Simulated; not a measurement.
# CrN2Cl2, a composed functional: a self-consistent calculation at fixed positions

Program: an electronic-structure code (development build), plane waves with its own PAW datasets. The cell is a known structure type with other elements put in, at an estimated volume. It was generated, and needn't be a real material.

## Input

Lengths are in Å, energies in eV and positions fractional. Keys for the starting density, mixing and convergence are left out.

```yaml
crystal:
  lattice:
    - [3.908111, 3.908111, 0.0]
    - [3.908111, -3.908111, 0.0]
    - [0.0, 0.0, -3.775555]
  atoms:
    - { symbol: Cr, position: [0.0, 0.0, 0.0], spin: 3.0 }
    - { symbol: "N", position: [0.25, 0.75, 0.0], spin: 0.0 }
    - { symbol: "N", position: [0.75, 0.25, 0.0], spin: 0.0 }
    - { symbol: Cl, position: [0.233, 0.233, 0.5], spin: 0.0 }
    - { symbol: Cl, position: [0.767, 0.767, 0.5], spin: 0.0 }
kpoints:
  mp_grid: { grid: [3, 3, 5], shift: [0, 0, 0] }
magnetization:
  spin_polarized: true
scf:
  occupations: { method: fermi_dirac }
hamiltonian:
  pseudopotentials: { kind: paw }
  xc:
    exchange: pbe
    correlation: pbe
    exx: { coeff: 0.411, omega: 0.147 }
basis:
  ecutwfc: 420
```

## Result

- Free energy: -6300.9719 eV per cell, -1260.1944 eV per atom (its zero depends on the PAW datasets)
- Energy extrapolated to zero smearing: -6300.9719 eV per cell
- Valence electrons: 38
- k-points at the start of the run: 12
- Spin: collinear
- Total spin moment of the cell: about -2.0 μB

Electrons near each atom are the smooth valence density's integral over a sphere (radii in Å: Cr 1.40, N 1.02, Cl 1.28). The spheres may overlap, only waves up to 11 Å⁻¹ are summed, and the values aren't ionic charges. The spin moments are the program's own, from other spheres that don't overlap.

| Atom | Electrons | Spin moment, μB |
|---|---|---|
| Cr 1 | 13.17 | 2.73 |
| N 2 | 4.23 | -1.91 |
| N 3 | 4.23 | -1.91 |
| Cl 4 | 6.18 | -0.14 |
| Cl 5 | 6.18 | -0.14 |

Long-wave Fourier components of the smooth valence density, as its integral over the cell times exp(-iG·r), in electrons:

| h k l | d, Å | Re | Im |
|---|---|---|---|
| 1 0 0 | 5.527 | 13.2 | 0.00 |
| 0 1 0 | 5.527 | 13.2 | 0.00 |
| 1 1 0 | 3.908 | 9.00 | 0.00 |
| 1 -1 0 | 3.908 | 12.3 | 0.00 |
| 0 0 1 | 3.776 | 8.69 | 0.00 |
| 0 1 1 | 3.118 | 8.65 | 0.00 |
| 0 1 -1 | 3.118 | 8.65 | 0.00 |
| 1 0 1 | 3.118 | 8.65 | 0.00 |
| 1 0 -1 | 3.118 | 8.65 | 0.00 |
| 2 0 0 | 2.764 | -3.09 | 0.00 |
| 0 2 0 | 2.764 | -3.09 | 0.00 |
| 1 1 1 | 2.715 | 20.4 | 0.00 |
| 1 1 -1 | 2.715 | 20.4 | 0.00 |
| 1 -1 1 | 2.715 | -3.11 | 0.00 |

This state isn't known to be the ground state.
